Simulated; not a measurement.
# Ca4Si6Ag2, PBE: a self-consistent calculation at fixed positions

Program: an electronic-structure code (development build), plane waves with its own PAW datasets. The cell is a slab in vacuum. It was generated, and needn't be a real material.

## Input

Lengths are in Å, energies in eV and positions fractional. Keys for the starting density, mixing and convergence are left out.

```yaml
crystal:
  lattice:
    - [8.803007, 0.0, 0.0]
    - [4.584575, -7.163903, 0.0]
    - [0.0, 0.0, 14.200724]
  atoms:
    - { symbol: Ca, position: [0.865594, 0.114102, 0.232861] }
    - { symbol: Ca, position: [0.392794, 0.612, 0.236056] }
    - { symbol: Ca, position: [0.854266, 0.660646, 0.219573] }
    - { symbol: Ca, position: [0.384051, 0.130183, 0.238803] }
    - { symbol: Si, position: [0.702796, 0.457881, 0.093675] }
    - { symbol: Si, position: [0.021523, 0.82064, 0.075549] }
    - { symbol: Si, position: [0.562372, 0.30761, 0.070473] }
    - { symbol: Si, position: [0.182672, 0.971226, 0.07779] }
    - { symbol: Si, position: [0.058017, 0.279299, 0.071824] }
    - { symbol: Si, position: [0.728034, 0.956836, 0.081215] }
    - { symbol: Ag, position: [0.545839, 0.787922, 0.069305] }
    - { symbol: Ag, position: [0.206668, 0.447971, 0.06788] }
kpoints:
  mp_grid: { grid: [3, 3, 1], shift: [0.0, 0.5, 0.0] }
magnetization:
  spin_polarized: false
scf:
  occupations: { method: gaussian, width: 0.2131 }
  lower_state_search: "off"
hamiltonian:
  pseudopotentials: { kind: paw }
  xc: pbe
basis:
  ecutwfc: 420
```

## Result

- Free energy: -26259.8198 eV per cell, -2188.3183 eV per atom (its zero depends on the PAW datasets)
- Energy extrapolated to zero smearing: -26259.7291 eV per cell
- Valence electrons: 102
- k-points at the start of the run: 5
- Spin: not polarised

Electrons near each atom are the smooth valence density's integral over a sphere (radii in Å: Ca 1.40, Si 1.40, Ag 1.40). The spheres may overlap, only waves up to 11 Å⁻¹ are summed, and the values aren't ionic charges.

| Atom | Electrons |
|---|---|
| Ca 1 | 8.37 |
| Ca 2 | 8.30 |
| Ca 3 | 8.36 |
| Ca 4 | 8.26 |
| Si 5 | 3.38 |
| Si 6 | 3.37 |
| Si 7 | 3.24 |
| Si 8 | 3.31 |
| Si 9 | 3.28 |
| Si 10 | 3.35 |
| Ag 11 | 18.10 |
| Ag 12 | 18.08 |

Long-wave Fourier components of the smooth valence density, as its integral over the cell times exp(-iG·r), in electrons:

| h k l | d, Å | Re | Im |
|---|---|---|---|
| 0 0 1 | 14.201 | 58.5 | -64.3 |
| 1 1 0 | 7.586 | -14.2 | 1.73 |
| 1 0 0 | 7.415 | -11.2 | -6.69 |
| 0 1 0 | 7.164 | -8.42 | 9.72 |
| 0 0 2 | 7.100 | -0.03 | -50.8 |
| 1 1 1 | 6.691 | -11.7 | 5.24 |
| 1 1 -1 | 6.691 | -15.2 | -5.77 |
| 1 0 1 | 6.573 | -8.54 | -1.22 |
| 1 0 -1 | 6.573 | -6.31 | -13.2 |
| 0 1 1 | 6.396 | -4.45 | 11.3 |
| 0 1 -1 | 6.396 | -13.6 | 5.91 |
| 1 1 2 | 5.184 | -10.2 | 8.94 |
| 1 1 -2 | 5.184 | -9.38 | -13.0 |
| 1 0 2 | 5.128 | -7.30 | -2.49 |

This state isn't known to be the ground state.
